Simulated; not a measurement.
# Re4Co4B4, LDA with spin-orbit coupling: a self-consistent calculation at fixed positions

Program: an electronic-structure code (development build), plane waves with its own PAW datasets. The cell matches entry 1511055 of the Crystallography Open Database, at 1.014 times its volume per atom.

## Input

Lengths are in Å, energies in eV and positions fractional. Keys for the starting density, mixing and convergence are left out.

```yaml
crystal:
  lattice:
    - [5.674144, 0.0, 0.0]
    - [0.0, 3.23591, 0.0]
    - [0.0, 0.0, 6.584338]
  atoms:
    - { symbol: Re, position: [0.021, 0.25, 0.18] }
    - { symbol: Re, position: [0.479, 0.75, 0.68] }
    - { symbol: Re, position: [0.521, 0.25, 0.32] }
    - { symbol: Re, position: [0.979, 0.75, 0.82] }
    - { symbol: Co, position: [0.142, 0.25, 0.561] }
    - { symbol: Co, position: [0.358, 0.75, 0.061] }
    - { symbol: Co, position: [0.642, 0.25, 0.939] }
    - { symbol: Co, position: [0.858, 0.75, 0.439] }
    - { symbol: B, position: [0.765, 0.25, 0.623] }
    - { symbol: B, position: [0.735, 0.75, 0.123] }
    - { symbol: B, position: [0.265, 0.25, 0.877] }
    - { symbol: B, position: [0.235, 0.75, 0.377] }
kpoints:
  mp_grid: { grid: [3, 6, 3], shift: [0.5, 0.5, 0.0] }
magnetization:
  noncollinear: true
  spin_orbit: true
scf:
  occupations: { method: gaussian, width: 0.1254 }
hamiltonian:
  pseudopotentials: { kind: paw_fr }
  xc: lda
basis:
  ecutwfc: 420
```

## Result

- Free energy: -63388.6560 eV per cell, -5282.3880 eV per atom (its zero depends on the PAW datasets)
- Energy extrapolated to zero smearing: -63388.6150 eV per cell
- Valence electrons: 140
- k-points at the start of the run: 12
- Spin: spinor wavefunctions, with every site's spin moment under 0.01 μB

Electrons near each atom are the smooth valence density's integral over a sphere (radii in Å: Re 1.40, Co 1.39, B 1.15). The spheres may overlap, only waves up to 11 Å⁻¹ are summed, and the values aren't ionic charges.

| Atom | Electrons |
|---|---|
| Re 1 | 13.95 |
| Re 2 | 13.95 |
| Re 3 | 13.95 |
| Re 4 | 13.95 |
| Co 5 | 17.74 |
| Co 6 | 17.74 |
| Co 7 | 17.74 |
| Co 8 | 17.74 |
| B 9 | 3.15 |
| B 10 | 3.15 |
| B 11 | 3.15 |
| B 12 | 3.15 |

Long-wave Fourier components of the smooth valence density, as its integral over the cell times exp(-iG·r), in electrons:

| h k l | d, Å | Re | Im |
|---|---|---|---|
| 1 0 1 | 4.298 | -15.9 | 0.00 |
| 1 0 -1 | 4.298 | -15.9 | 0.00 |
| 0 0 2 | 3.292 | 15.4 | 0.00 |
| 0 1 1 | 2.904 | -6.43 | 0.00 |
| 0 1 -1 | 2.904 | 6.43 | 0.00 |
| 1 0 2 | 2.848 | -24.7 | 0.00 |
| 1 0 -2 | 2.848 | 24.7 | 0.00 |
| 2 0 0 | 2.837 | 14.4 | 0.00 |
| 2 0 1 | 2.606 | 10.0 | 0.00 |
| 2 0 -1 | 2.606 | -10.0 | 0.00 |
| 1 1 1 | 2.585 | 28.9 | 0.00 |
| 1 1 -1 | 2.585 | 28.9 | 0.00 |
| 1 -1 1 | 2.585 | -28.9 | 0.00 |
| 1 -1 -1 | 2.585 | -28.9 | 0.00 |

This state isn't known to be the ground state.
